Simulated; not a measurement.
# Tm2Ge2Au2, PBE: a self-consistent calculation at fixed positions

Program: an electronic-structure code (development build), plane waves with its own PAW datasets. The cell is a known structure type with other elements put in, then strained and with its atoms displaced. It was generated, and needn't be a real material.

## Input

Lengths are in Å, energies in eV and positions fractional. Keys for the starting density, mixing and convergence are left out.

```yaml
crystal:
  lattice:
    - [2.197647, 3.76747, 0.00685]
    - [-2.148712, 3.739217, -0.023504]
    - [0.048232, -0.015279, 6.915253]
  atoms:
    - { symbol: Tm, position: [0.058836, 0.980313, 0.026742] }
    - { symbol: Tm, position: [0.984362, 0.066274, 0.50785] }
    - { symbol: Ge, position: [0.319159, 0.329894, 0.321574] }
    - { symbol: Ge, position: [0.657414, 0.670508, 0.80217] }
    - { symbol: Au, position: [0.293653, 0.325128, 0.696777] }
    - { symbol: Au, position: [0.666991, 0.658202, 0.190951] }
kpoints:
  mp_grid: { grid: [5, 5, 3], shift: [0.0, 0.0, 0.0] }
magnetization:
  spin_polarized: false
scf:
  occupations: { method: fermi_dirac }
  lower_state_search: "off"
hamiltonian:
  pseudopotentials: { kind: paw }
  xc: pbe
basis:
  ecutwfc: 420
```

## Result

- Free energy: -60713.8487 eV per cell, -10118.9748 eV per atom (its zero depends on the PAW datasets)
- Energy extrapolated to zero smearing: -60713.4734 eV per cell
- Valence electrons: 112
- k-points at the start of the run: 38
- Spin: not polarised

Electrons near each atom are the smooth valence density's integral over a sphere (radii in Å: Tm 1.40, Ge 1.40, Au 1.40). The spheres may overlap, only waves up to 11 Å⁻¹ are summed, and the values aren't ionic charges.

| Atom | Electrons |
|---|---|
| Tm 1 | 21.15 |
| Tm 2 | 21.19 |
| Ge 3 | 13.27 |
| Ge 4 | 13.21 |
| Au 5 | 18.22 |
| Au 6 | 18.17 |

Long-wave Fourier components of the smooth valence density, as its integral over the cell times exp(-iG·r), in electrons:

| h k l | d, Å | Re | Im |
|---|---|---|---|
| 0 0 1 | 6.915 | -1.13 | -1.68 |
| 1 0 0 | 3.782 | 12.9 | -6.80 |
| 1 1 0 | 3.753 | 5.93 | -13.7 |
| 0 1 0 | 3.740 | 9.46 | -5.71 |
| 0 0 2 | 3.457 | -1.62 | -9.71 |
| 1 0 1 | 3.332 | 1.91 | 6.69 |
| 0 1 -1 | 3.309 | -3.66 | 24.4 |
| 1 1 -1 | 3.305 | 5.31 | -7.77 |
| 1 0 -1 | 3.305 | -6.63 | 7.79 |
| 1 1 1 | 3.292 | -0.88 | -16.6 |
| 0 1 1 | 3.270 | 5.60 | 21.8 |
| 1 0 2 | 2.565 | 38.6 | -9.80 |
| 0 1 -2 | 2.557 | 38.3 | 0.77 |
| 1 1 -2 | 2.549 | 46.1 | 0.20 |

This state isn't known to be the ground state.
